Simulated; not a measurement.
# IrBaO3, r2SCAN: a self-consistent calculation at fixed positions

Program: an electronic-structure code (development build), plane waves with its own PAW datasets. The cell is strained, with displaced atoms. It was generated, and needn't be a real material.

## Input

Lengths are in Å, energies in eV and positions fractional. Keys for the starting density, mixing and convergence are left out.

```yaml
crystal:
  lattice:
    - [4.069343, 0.027821, 0.01757]
    - [0.027821, 4.05775, -0.005834]
    - [0.01757, -0.005834, 4.137637]
  atoms:
    - { symbol: Ir, position: [0.972039, 0.014003, 0.955801] }
    - { symbol: Ba, position: [0.440122, 0.491468, 0.52837] }
    - { symbol: O, position: [0.520413, 0.953859, 0.06748] }
    - { symbol: O, position: [0.941384, 0.439565, 0.996715] }
    - { symbol: O, position: [0.034554, 0.008229, 0.479073] }
kpoints:
  mp_grid: { grid: [5, 5, 4], shift: [0.0, 0.5, 0.5] }
magnetization:
  spin_polarized: false
scf:
  occupations: { method: fermi_dirac }
  lower_state_search: "off"
hamiltonian:
  pseudopotentials: { kind: paw }
  xc: r2scan
basis:
  ecutwfc: 500
```

## Result

- Free energy: -19618.2857 eV per cell, -3923.6571 eV per atom (its zero depends on the PAW datasets)
- Energy extrapolated to zero smearing: -19618.2269 eV per cell
- Valence electrons: 45
- k-points at the start of the run: 50
- Spin: not polarised

Electrons near each atom are the smooth valence density's integral over a sphere (radii in Å: Ir 1.40, Ba 1.40, O 0.95). The spheres may overlap, only waves up to 11 Å⁻¹ are summed, and the values aren't ionic charges.

| Atom | Electrons |
|---|---|
| Ir 1 | 16.64 |
| Ba 2 | 7.42 |
| O 3 | 5.69 |
| O 4 | 5.85 |
| O 5 | 5.71 |

Long-wave Fourier components of the smooth valence density, as its integral over the cell times exp(-iG·r), in electrons:

| h k l | d, Å | Re | Im |
|---|---|---|---|
| 0 0 1 | 4.138 | 11.3 | 1.65 |
| 1 0 0 | 4.069 | 11.8 | 1.57 |
| 0 1 0 | 4.058 | 12.3 | -2.05 |
| 1 0 1 | 2.914 | 7.60 | 9.21 |
| 0 1 -1 | 2.901 | 6.82 | -0.53 |
| 1 1 0 | 2.893 | 9.03 | -2.73 |
| 0 1 1 | 2.893 | 8.35 | -1.23 |
| 1 0 -1 | 2.889 | 7.89 | 2.41 |
| 1 -1 0 | 2.854 | 7.89 | 4.51 |
| 1 1 1 | 2.375 | -4.77 | 1.14 |
| 1 1 -1 | 2.366 | -3.42 | -5.66 |
| 1 -1 1 | 2.358 | -5.38 | 6.46 |
| 1 -1 -1 | 2.340 | -5.01 | 0.19 |
| 0 0 2 | 2.069 | 14.5 | 1.45 |

This state isn't known to be the ground state.
